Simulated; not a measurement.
# Sr2F2Cl2Si2Ca2N2, PBE: a self-consistent calculation at fixed positions

Program: an electronic-structure code (development build), plane waves with its own PAW datasets. The cell is a stack of two films. It was generated, and needn't be a real material.

## Input

Lengths are in Å, energies in eV and positions fractional. Keys for the starting density, mixing and convergence are left out.

```yaml
crystal:
  lattice:
    - [3.848863, 0.037123, 0.014833]
    - [-0.06996, -7.413323, -0.022247]
    - [0.032914, 0.026195, 8.51227]
  atoms:
    - { symbol: Sr, position: [0.841038, 0.434489, 0.385048] }
    - { symbol: Sr, position: [0.379092, 0.039264, 0.127806] }
    - { symbol: F, position: [0.351429, 0.265761, 0.382263] }
    - { symbol: F, position: [0.891955, 0.236586, 0.094359] }
    - { symbol: Cl, position: [0.867147, 0.888613, 0.37134] }
    - { symbol: Cl, position: [0.348115, 0.564403, 0.116183] }
    - { symbol: Si, position: [0.853875, 0.071116, 0.864625] }
    - { symbol: Si, position: [0.337541, 0.881709, 0.658164] }
    - { symbol: Ca, position: [0.895881, 0.624086, 0.868785] }
    - { symbol: Ca, position: [0.347315, 0.363154, 0.650297] }
    - { symbol: "N", position: [0.815088, 0.346108, 0.876368] }
    - { symbol: "N", position: [0.39224, 0.658192, 0.648771] }
kpoints:
  mp_grid: { grid: [5, 3, 2], shift: [0.5, 0.0, 0.0] }
magnetization:
  spin_polarized: false
scf:
  occupations: { method: fermi_dirac }
  lower_state_search: "off"
hamiltonian:
  pseudopotentials: { kind: paw }
  xc: pbe
basis:
  ecutwfc: 420
```

## Result

- Free energy: -16546.7758 eV per cell, -1378.8980 eV per atom (its zero depends on the PAW datasets)
- Energy extrapolated to zero smearing: -16546.7324 eV per cell
- Valence electrons: 86
- k-points at the start of the run: 16
- Spin: not polarised

Electrons near each atom are the smooth valence density's integral over a sphere (radii in Å: Sr 1.40, F 0.96, Cl 1.28, Si 1.40, Ca 1.40, N 1.02). The spheres may overlap, only waves up to 11 Å⁻¹ are summed, and the values aren't ionic charges.

| Atom | Electrons |
|---|---|
| Sr 1 | 8.08 |
| Sr 2 | 8.08 |
| F 3 | 6.74 |
| F 4 | 6.71 |
| Cl 5 | 6.20 |
| Cl 6 | 6.23 |
| Si 7 | 3.14 |
| Si 8 | 3.66 |
| Ca 9 | 8.67 |
| Ca 10 | 8.66 |
| N 11 | 4.63 |
| N 12 | 4.90 |

Long-wave Fourier components of the smooth valence density, as its integral over the cell times exp(-iG·r), in electrons:

| h k l | d, Å | Re | Im |
|---|---|---|---|
| 0 0 1 | 8.512 | 2.39 | -2.77 |
| 0 1 0 | 7.412 | -12.6 | -11.9 |
| 0 1 -1 | 5.606 | 10.9 | 9.12 |
| 0 1 1 | 5.573 | -3.97 | -9.11 |
| 0 0 2 | 4.256 | -1.48 | 1.03 |
| 1 0 0 | 3.848 | 0.51 | -0.86 |
| 0 2 0 | 3.706 | -1.37 | 3.19 |
| 0 1 -2 | 3.700 | 1.43 | 1.32 |
| 0 1 2 | 3.681 | -0.63 | -7.59 |
| 1 0 1 | 3.517 | 7.22 | 6.49 |
| 1 0 -1 | 3.497 | 6.96 | 7.14 |
| 1 -1 0 | 3.442 | -0.27 | -2.46 |
| 0 2 -1 | 3.405 | 1.37 | -12.9 |
| 0 2 1 | 3.391 | 4.28 | -18.8 |

This state isn't known to be the ground state.
